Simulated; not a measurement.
# Ag6Te6, LDA: a self-consistent calculation at fixed positions

Program: an electronic-structure code (development build), plane waves with its own PAW datasets. The cell is disordered. It was generated, and needn't be a real material.

## Input

Lengths are in Å, energies in eV and positions fractional. Keys for the starting density, mixing and convergence are left out.

```yaml
crystal:
  lattice:
    - [5.91593, -0.633773, -0.061408]
    - [0.844459, 8.218158, 0.411632]
    - [-0.888661, 0.588956, 6.344238]
  atoms:
    - { symbol: Ag, position: [0.413934, 0.605134, 0.272591] }
    - { symbol: Ag, position: [0.752895, 0.164753, 0.162939] }
    - { symbol: Ag, position: [0.611654, 0.544795, 0.882979] }
    - { symbol: Ag, position: [0.423663, 0.233887, 0.75032] }
    - { symbol: Te, position: [0.818018, 0.848741, 0.008297] }
    - { symbol: Te, position: [0.461509, 0.000349, 0.448744] }
    - { symbol: Te, position: [0.945653, 0.313518, 0.791075] }
    - { symbol: Te, position: [0.130317, 0.628771, 0.86328] }
    - { symbol: Te, position: [0.298055, 0.935406, 0.015701] }
    - { symbol: Te, position: [0.788063, 0.734403, 0.521161] }
    - { symbol: Ag, position: [0.022481, 0.032188, 0.587939] }
    - { symbol: Ag, position: [0.946531, 0.480767, 0.288509] }
kpoints:
  mp_grid: { grid: [3, 3, 3], shift: [0.0, 0.5, 0.0] }
magnetization:
  spin_polarized: false
scf:
  occupations: { method: fermi_dirac }
  lower_state_search: "off"
hamiltonian:
  pseudopotentials: { kind: paw }
  xc: lda
basis:
  ecutwfc: 420
```

## Result

- Free energy: -85706.8911 eV per cell, -7142.2409 eV per atom (its zero depends on the PAW datasets)
- Energy extrapolated to zero smearing: -85706.7889 eV per cell
- Valence electrons: 210
- k-points at the start of the run: 14
- Spin: not polarised

Electrons near each atom are the smooth valence density's integral over a sphere (radii in Å: Ag 1.40, Te 1.40). The spheres may overlap, only waves up to 11 Å⁻¹ are summed, and the values aren't ionic charges.

| Atom | Electrons |
|---|---|
| Ag 1 | 17.97 |
| Ag 2 | 17.94 |
| Ag 3 | 18.01 |
| Ag 4 | 17.94 |
| Te 5 | 14.07 |
| Te 6 | 14.07 |
| Te 7 | 14.05 |
| Te 8 | 14.15 |
| Te 9 | 14.08 |
| Te 10 | 14.14 |
| Ag 11 | 18.01 |
| Ag 12 | 17.90 |

Long-wave Fourier components of the smooth valence density, as the integral over the cell of the density times exp(-iG·r), in electrons:

| h k l | d, Å | Re | Im |
|---|---|---|---|
| 0 1 0 | 8.205 | -1.19 | 6.38 |
| 0 0 1 | 6.302 | 13.8 | 8.58 |
| 1 0 0 | 5.875 | 4.30 | 18.5 |
| 0 1 1 | 5.335 | 0.74 | 7.28 |
| 1 1 0 | 4.812 | 0.82 | -9.21 |
| 1 -1 0 | 4.743 | -4.18 | -5.39 |
| 0 1 -1 | 4.717 | -27.9 | 0.13 |
| 1 0 -1 | 4.682 | -17.1 | -3.78 |
| 1 -1 -1 | 4.218 | -38.3 | -31.8 |
| 0 2 0 | 4.102 | 18.7 | -27.3 |
| 1 0 1 | 3.994 | 5.83 | 9.11 |
| 1 1 -1 | 3.930 | 21.9 | 10.7 |
| 1 1 1 | 3.727 | 16.3 | -1.02 |
| 0 2 1 | 3.656 | -15.6 | -14.3 |

This state isn't known to be the ground state.
